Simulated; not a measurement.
# Pr2Se2, PBE: a self-consistent calculation at fixed positions

Program: an electronic-structure code (development build), plane waves with its own PAW datasets. The cell is strained, with displaced atoms. It was generated, and needn't be a real material.

## Input

Lengths are in Å, energies in eV and positions fractional. Keys for the starting density, mixing and convergence are left out.

```yaml
crystal:
  lattice:
    - [-2.97142, -0.037418, 2.951122]
    - [2.948567, 0.033548, 2.928269]
    - [0.070965, 5.948904, -0.00387]
  atoms:
    - { symbol: Pr, position: [0.962718, 0.977588, 0.01211], spin: 2, spin_axis: [1.0, 0.0, 0.0] }
    - { symbol: Pr, position: [0.462954, 0.437301, 0.485625], spin: 2, spin_axis: [-0.5, 0.86602, 0.0] }
    - { symbol: Se, position: [0.128321, 0.956295, 0.482947] }
    - { symbol: Se, position: [0.491674, 0.483882, 0.931003] }
kpoints:
  mp_grid: { grid: [4, 4, 3], shift: [0.0, 0.0, 0.0] }
magnetization:
  noncollinear: true
  spin_orbit: false
scf:
  occupations: { method: fermi_dirac }
hamiltonian:
  pseudopotentials: { kind: paw }
  xc: pbe
basis:
  ecutwfc: 420
```

## Result

- Free energy: -24812.9544 eV per cell, -6203.2386 eV per atom (its zero depends on the PAW datasets)
- Energy extrapolated to zero smearing: -24812.7925 eV per cell
- Valence electrons: 58
- k-points at the start of the run: 26
- Spin: spinor wavefunctions
- Total spin moment of the cell: about (1.3, 5.2, 0.0) μB

Electrons near each atom are the smooth valence density's integral over a sphere (radii in Å: Pr 1.40, Se 1.40). The spheres may overlap, only waves up to 11 Å⁻¹ are summed, and the values aren't ionic charges. The spin moments are the program's own, under a smooth weight round each atom that overlaps its neighbours', so an atom can show some of a neighbour's spin and they needn't add up to the total.

| Atom | Electrons | Spin moment (x, y, z), μB |
|---|---|---|
| Pr 1 | 10.50 | 0.55, 2.11, 0.00 |
| Pr 2 | 10.78 | 0.51, 1.99, 0.00 |
| Se 3 | 15.44 | 0.01, 0.02, 0.00 |
| Se 4 | 15.26 | 0.00, 0.00, 0.00 |

Long-wave Fourier components of the smooth valence density, as the integral over the cell of the density times exp(-iG·r), in electrons:

| h k l | d, Å | Re | Im |
|---|---|---|---|
| 0 0 1 | 5.948 | -1.26 | 2.80 |
| 1 0 0 | 4.187 | -4.02 | -10.1 |
| 0 1 0 | 4.155 | 0.07 | 0.20 |
| 1 0 -1 | 3.453 | -5.12 | 17.0 |
| 0 1 1 | 3.432 | -8.56 | -6.91 |
| 1 0 1 | 3.396 | -6.57 | 5.27 |
| 0 1 -1 | 3.381 | -9.95 | 5.30 |
| 0 0 2 | 2.974 | 28.7 | 10.8 |
| 1 -1 0 | 2.959 | 26.9 | -10.5 |
| 1 1 0 | 2.940 | 29.5 | 1.41 |
| 1 -1 -1 | 2.675 | 5.25 | 6.66 |
| 1 1 -1 | 2.636 | 1.80 | 2.85 |
| 1 1 1 | 2.634 | 0.17 | 7.96 |
| 1 -1 1 | 2.624 | 3.61 | 12.4 |

This state isn't known to be the ground state. An open f shell has many self-consistent states, and a run often ends in a higher one.
